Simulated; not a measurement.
# SiFe2V, PBE: a self-consistent calculation at fixed positions

Program: an electronic-structure code (development build), plane waves with its own PAW datasets. The cell is a slab in vacuum. It was generated, and needn't be a real material.

## Input

Lengths are in Å, energies in eV and positions fractional. Keys for the starting density, mixing and convergence are left out.

```yaml
crystal:
  lattice:
    - [3.867001, 0.0, 0.0]
    - [1.949908, -3.52405, 0.0]
    - [0.0, 0.0, 15.984045]
  atoms:
    - { symbol: Si, position: [0.81967, 0.766763, 0.172173] }
    - { symbol: Fe, position: [0.500403, 0.416418, 0.136505] }
    - { symbol: Fe, position: [0.703516, 0.8063, 0.028824] }
    - { symbol: V, position: [0.112808, 0.095013, 0.076638] }
kpoints:
  mp_grid: { grid: [5, 5, 1], shift: [0.5, 0.5, 0.0] }
magnetization:
  spin_polarized: false
scf:
  occupations: { method: fermi_dirac }
  lower_state_search: "off"
hamiltonian:
  pseudopotentials: { kind: paw }
  xc: pbe
basis:
  ecutwfc: 420
```

## Result

- Free energy: -12505.5104 eV per cell, -3126.3776 eV per atom (its zero depends on the PAW datasets)
- Energy extrapolated to zero smearing: -12505.4053 eV per cell
- Valence electrons: 49
- k-points at the start of the run: 13
- Spin: not polarised

Electrons near each atom are the smooth valence density's integral over a sphere (radii in Å: Si 1.40, Fe 1.40, V 1.40). The spheres may overlap, only waves up to 11 Å⁻¹ are summed, and the values aren't ionic charges.

| Atom | Electrons |
|---|---|
| Si 1 | 3.52 |
| Fe 2 | 16.03 |
| Fe 3 | 15.79 |
| V 4 | 12.53 |

Long-wave Fourier components of the smooth valence density, as its integral over the cell times exp(-iG·r), in electrons:

| h k l | d, Å | Re | Im |
|---|---|---|---|
| 0 0 1 | 15.984 | 38.9 | -24.1 |
| 0 0 2 | 7.992 | 17.0 | -33.1 |
| 0 0 3 | 5.328 | -1.13 | -25.8 |
| 0 0 4 | 3.996 | -7.07 | -12.6 |
| 0 1 0 | 3.524 | 1.34 | 1.66 |
| 0 1 1 | 3.441 | 0.30 | 7.02 |
| 0 1 -1 | 3.441 | 7.61 | -0.21 |
| 1 1 0 | 3.397 | -0.33 | -1.14 |
| 1 0 0 | 3.384 | -8.35 | 7.04 |
| 1 1 1 | 3.323 | -2.11 | -8.37 |
| 1 1 -1 | 3.323 | -4.70 | 3.22 |
| 1 0 1 | 3.310 | -4.60 | 12.9 |
| 1 0 -1 | 3.310 | -5.68 | 0.62 |
| 0 1 2 | 3.224 | 4.53 | 10.4 |

This state isn't known to be the ground state.
